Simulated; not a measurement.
# O6V2Cu2, r2SCAN +U: a self-consistent calculation at fixed positions

Program: an electronic-structure code (development build), plane waves with its own PAW datasets. The cell matches entry 1526340 of the Crystallography Open Database, at 1.047 times its volume per atom.

## Input

Lengths are in Å, energies in eV and positions fractional. Keys for the starting density, mixing and convergence are left out.

```yaml
crystal:
  lattice:
    - [10.08097516, 0.0, 0.0]
    - [2.41043048, 4.92683649, 0.0]
    - [-2.44304146, 1.164218, 4.19303873]
  atoms:
    - { symbol: O, position: [0.1773, 0.2248, 0.9717] }
    - { symbol: O, position: [0.6773, 0.2248, 0.9717] }
    - { symbol: V, position: [0.10435, 0.9368, 0.852] }
    - { symbol: V, position: [0.60435, 0.9368, 0.852] }
    - { symbol: O, position: [0.0056, 0.7636, 0.5628] }
    - { symbol: O, position: [0.5056, 0.7636, 0.5628] }
    - { symbol: O, position: [0.1367, 0.7679, 0.2073] }
    - { symbol: O, position: [0.6367, 0.7679, 0.2073] }
    - { symbol: Cu, position: [0.1107, 0.429, 0.3612] }
    - { symbol: Cu, position: [0.6107, 0.429, 0.3612] }
kpoints:
  mp_grid: { grid: [3, 4, 4], shift: [0.5, 0.5, 0.0] }
magnetization:
  spin_polarized: true
scf:
  occupations: { method: methfessel_paxton, width: 0.0446 }
hamiltonian:
  pseudopotentials: { kind: paw }
  xc: r2scan
  hubbard:
    projectors: all-electron-ortho-atomic
    sites:
      - { species: Cu, l: d, u_eff: 3.07 }
      - { species: V, l: d, u_eff: 2.1 }
basis:
  ecutwfc: 500
```

## Result

- Free energy: -22492.7583 eV per cell, -2249.2758 eV per atom (its zero depends on the PAW datasets)
- Energy extrapolated to zero smearing: -22492.7584 eV per cell
- Valence electrons: 100
- k-points at the start of the run: 24
- Spin: collinear
- Total spin moment of the cell: about 0.0 μB

Electrons near each atom are the smooth valence density's integral over a sphere (radii in Å: O 0.95, V 1.40, Cu 1.40). The spheres may overlap, only waves up to 11 Å⁻¹ are summed, and the values aren't ionic charges. The spin moments are the program's own, from other spheres that don't overlap.

| Atom | Electrons | Spin moment, μB |
|---|---|---|
| O 1 | 5.42 | -0.51 |
| O 2 | 5.42 | -0.51 |
| V 3 | 12.55 | 1.11 |
| V 4 | 12.55 | 1.11 |
| O 5 | 5.52 | -0.47 |
| O 6 | 5.52 | -0.47 |
| O 7 | 5.52 | -0.42 |
| O 8 | 5.52 | -0.42 |
| Cu 9 | 17.86 | -0.28 |
| Cu 10 | 17.86 | -0.28 |

Long-wave Fourier components of the smooth valence density, as the integral over the cell of the density times exp(-iG·r), in electrons:

| h k l | d, Å | Re | Im |
|---|---|---|---|
| 0 1 0 | 4.747 | -7.35 | 4.59 |
| 0 0 1 | 4.193 | -5.54 | -13.5 |
| 2 0 -1 | 4.153 | 0.45 | -5.19 |
| 2 1 0 | 4.152 | -4.49 | 23.7 |
| 2 0 0 | 3.804 | 12.9 | -67.8 |
| 2 1 -1 | 3.682 | -12.8 | -42.7 |
| 0 1 1 | 3.667 | 20.9 | 31.0 |
| 0 1 -1 | 2.794 | 33.7 | -32.9 |
| 2 -1 -1 | 2.763 | -40.3 | -26.5 |
| 2 2 0 | 2.715 | 35.3 | -3.06 |
| 2 1 1 | 2.532 | 29.7 | -13.7 |
| 4 1 -1 | 2.519 | -26.5 | -8.71 |
| 2 0 -2 | 2.495 | -36.8 | 7.16 |
| 2 -1 0 | 2.433 | 2.78 | -1.18 |

This state isn't known to be the ground state.
